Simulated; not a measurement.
# Cu5O10Ca10Br10, PBE: a self-consistent calculation at fixed positions

Program: an electronic-structure code (development build), plane waves with its own PAW datasets. The cell is a slab in vacuum. It was generated, and needn't be a real material.

## Input

Lengths are in Å, energies in eV and positions fractional. Keys for the starting density, mixing and convergence are left out.

```yaml
crystal:
  lattice:
    - [3.875979, 0.0, 0.0]
    - [1.901944, -8.82999, 0.0]
    - [0.0, 0.0, 27.245259]
  atoms:
    - { symbol: Cu, position: [0.00042, 0.004353, 0.009114] }
    - { symbol: Cu, position: [0.960385, 0.098703, 0.149656] }
    - { symbol: Cu, position: [0.921858, 0.201721, 0.286048] }
    - { symbol: Cu, position: [0.851789, 0.300291, 0.426985] }
    - { symbol: Cu, position: [0.839374, 0.395587, 0.561122] }
    - { symbol: O, position: [0.522445, 0.003134, 0.012556] }
    - { symbol: O, position: [0.482042, 0.097134, 0.149944] }
    - { symbol: O, position: [0.418767, 0.190541, 0.286731] }
    - { symbol: O, position: [0.370611, 0.29751, 0.428159] }
    - { symbol: O, position: [0.348015, 0.383699, 0.566022] }
    - { symbol: O, position: [0.954313, 0.064356, 0.078303] }
    - { symbol: O, position: [0.950013, 0.16103, 0.216868] }
    - { symbol: O, position: [0.905049, 0.250606, 0.357451] }
    - { symbol: O, position: [0.850754, 0.35021, 0.492954] }
    - { symbol: O, position: [0.823593, 0.445734, 0.632937] }
    - { symbol: Ca, position: [0.379368, 0.223765, 0.070891] }
    - { symbol: Ca, position: [0.351406, 0.322239, 0.208031] }
    - { symbol: Ca, position: [0.312084, 0.421631, 0.346966] }
    - { symbol: Ca, position: [0.284398, 0.513258, 0.480193] }
    - { symbol: Ca, position: [0.244536, 0.604581, 0.620308] }
    - { symbol: Ca, position: [0.559777, 0.886885, 0.092866] }
    - { symbol: Ca, position: [0.509469, 0.969956, 0.230536] }
    - { symbol: Ca, position: [0.518071, 0.065666, 0.371985] }
    - { symbol: Ca, position: [0.447276, 0.160654, 0.505525] }
    - { symbol: Ca, position: [0.425755, 0.271714, 0.647041] }
    - { symbol: Br, position: [0.14947, 0.682059, 0.036116] }
    - { symbol: Br, position: [0.132907, 0.777167, 0.172062] }
    - { symbol: Br, position: [0.081672, 0.876421, 0.309979] }
    - { symbol: Br, position: [0.049205, 0.970854, 0.450842] }
    - { symbol: Br, position: [0.993769, 0.075275, 0.588695] }
    - { symbol: Br, position: [0.793454, 0.435477, 0.125837] }
    - { symbol: Br, position: [0.762488, 0.523803, 0.264958] }
    - { symbol: Br, position: [0.725258, 0.622809, 0.404457] }
    - { symbol: Br, position: [0.657443, 0.720009, 0.537731] }
    - { symbol: Br, position: [0.621547, 0.809681, 0.67646] }
kpoints:
  mp_grid: { grid: [5, 2, 1], shift: [0.5, 0.0, 0.0] }
magnetization:
  spin_polarized: false
scf:
  occupations: { method: fermi_dirac }
  lower_state_search: "off"
hamiltonian:
  pseudopotentials: { kind: paw }
  xc: pbe
basis:
  ecutwfc: 420
```

## Result

- Free energy: -84838.1695 eV per cell, -2423.9477 eV per atom (its zero depends on the PAW datasets)
- Energy extrapolated to zero smearing: -84838.0424 eV per cell
- Valence electrons: 325
- k-points at the start of the run: 6
- Spin: not polarised

Electrons near each atom are the smooth valence density's integral over a sphere (radii in Å: Cu 1.40, O 0.95, Ca 1.40, Br 1.40). The spheres may overlap, only waves up to 11 Å⁻¹ are summed, and the values aren't ionic charges.

| Atom | Electrons |
|---|---|
| Cu 1 | 18.76 |
| Cu 2 | 19.28 |
| Cu 3 | 19.19 |
| Cu 4 | 19.43 |
| Cu 5 | 19.20 |
| O 6 | 5.60 |
| O 7 | 5.70 |
| O 8 | 5.67 |
| O 9 | 5.70 |
| O 10 | 5.67 |
| O 11 | 5.67 |
| O 12 | 5.69 |
| O 13 | 5.66 |
| O 14 | 5.72 |
| O 15 | 5.60 |
| Ca 16 | 8.50 |
| Ca 17 | 8.51 |
| Ca 18 | 8.47 |
| Ca 19 | 8.53 |
| Ca 20 | 8.46 |
| Ca 21 | 8.51 |
| Ca 22 | 8.47 |
| Ca 23 | 8.43 |
| Ca 24 | 8.46 |
| Ca 25 | 8.40 |
| Br 26 | 6.04 |
| Br 27 | 6.12 |
| Br 28 | 6.13 |
| Br 29 | 6.14 |
| Br 30 | 6.11 |
| Br 31 | 6.09 |
| Br 32 | 6.12 |
| Br 33 | 6.14 |
| Br 34 | 6.10 |
| Br 35 | 6.06 |

Long-wave Fourier components of the smooth valence density, as its integral over the cell times exp(-iG·r), in electrons:

| h k l | d, Å | Re | Im |
|---|---|---|---|
| 0 0 1 | 27.245 | -59.4 | -108 |
| 0 0 2 | 13.623 | 38.1 | -56.1 |
| 0 0 3 | 9.082 | 7.65 | 0.12 |
| 0 1 0 | 8.830 | 25.0 | -92.7 |
| 0 1 1 | 8.400 | 23.3 | -0.39 |
| 0 1 -1 | 8.400 | 121 | 80.1 |
| 0 1 2 | 7.410 | -3.83 | -11.6 |
| 0 1 -2 | 7.410 | -14.7 | 11.3 |
| 0 0 4 | 6.811 | -5.05 | -17.2 |
| 0 1 3 | 6.331 | 19.2 | -10.8 |
| 0 1 -3 | 6.331 | 7.62 | 34.4 |
| 0 0 5 | 5.449 | 19.1 | -18.2 |
| 0 1 4 | 5.393 | 14.1 | 8.54 |
| 0 1 -4 | 5.393 | 20.5 | 2.28 |

This state isn't known to be the ground state.
